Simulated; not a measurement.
# Cu4SiHo, PBE: a self-consistent calculation at fixed positions

Program: an electronic-structure code (development build), plane waves with its own PAW datasets. The cell is a known structure type with other elements put in, then strained and with its atoms displaced. It was generated, and needn't be a real material.

## Input

Lengths are in Å, energies in eV and positions fractional. Keys for the starting density, mixing and convergence are left out.

```yaml
crystal:
  lattice:
    - [0.042644, 3.729851, 3.544585]
    - [3.43599, 0.019702, 3.567527]
    - [3.447306, 3.764109, 0.008386]
  atoms:
    - { symbol: Cu, position: [0.390025, 0.368848, 0.36954] }
    - { symbol: Cu, position: [0.883558, 0.332672, 0.366393] }
    - { symbol: Cu, position: [0.371657, 0.345462, 0.884755] }
    - { symbol: Cu, position: [0.36896, 0.897847, 0.380363] }
    - { symbol: Si, position: [0.009772, 0.006954, 0.972655] }
    - { symbol: Ho, position: [0.735149, 0.770181, 0.736535] }
kpoints:
  mp_grid: { grid: [5, 5, 4], shift: [0.5, 0.5, 0.0] }
magnetization:
  spin_polarized: false
scf:
  occupations: { method: fermi_dirac }
  lower_state_search: "off"
hamiltonian:
  pseudopotentials: { kind: paw }
  xc: pbe
basis:
  ecutwfc: 420
```

## Result

- Free energy: -38454.0890 eV per cell, -6409.0148 eV per atom (its zero depends on the PAW datasets)
- Energy extrapolated to zero smearing: -38453.7341 eV per cell
- Valence electrons: 101
- k-points at the start of the run: 51
- Spin: not polarised

Electrons near each atom are the smooth valence density's integral over a sphere (radii in Å: Cu 1.40, Si 1.40, Ho 1.40). The spheres may overlap, only waves up to 11 Å⁻¹ are summed, and the values aren't ionic charges.

| Atom | Electrons |
|---|---|
| Cu 1 | 18.69 |
| Cu 2 | 18.72 |
| Cu 3 | 18.70 |
| Cu 4 | 18.71 |
| Si 5 | 3.05 |
| Ho 6 | 19.07 |

Long-wave Fourier components of the smooth valence density, as its integral over the cell times exp(-iG·r), in electrons:

| h k l | d, Å | Re | Im |
|---|---|---|---|
| 1 1 1 | 4.142 | -23.0 | 3.03 |
| 0 0 1 | 4.127 | -21.2 | -7.92 |
| 0 1 0 | 4.111 | -11.2 | -13.9 |
| 1 0 0 | 4.075 | -22.3 | -7.26 |
| 1 0 1 | 3.737 | -13.3 | -2.59 |
| 1 1 0 | 3.552 | -14.1 | 0.43 |
| 0 1 1 | 3.420 | -20.0 | 0.38 |
| 0 1 -1 | 2.580 | 12.6 | -1.57 |
| 2 1 1 | 2.569 | 12.7 | 1.33 |
| 1 1 2 | 2.542 | 11.6 | 2.37 |
| 1 -1 0 | 2.504 | 12.6 | 0.38 |
| 1 2 1 | 2.475 | 10.1 | 13.6 |
| 1 0 -1 | 2.453 | 12.0 | -0.41 |
| 1 0 2 | 2.233 | 18.5 | -29.4 |

This state isn't known to be the ground state.
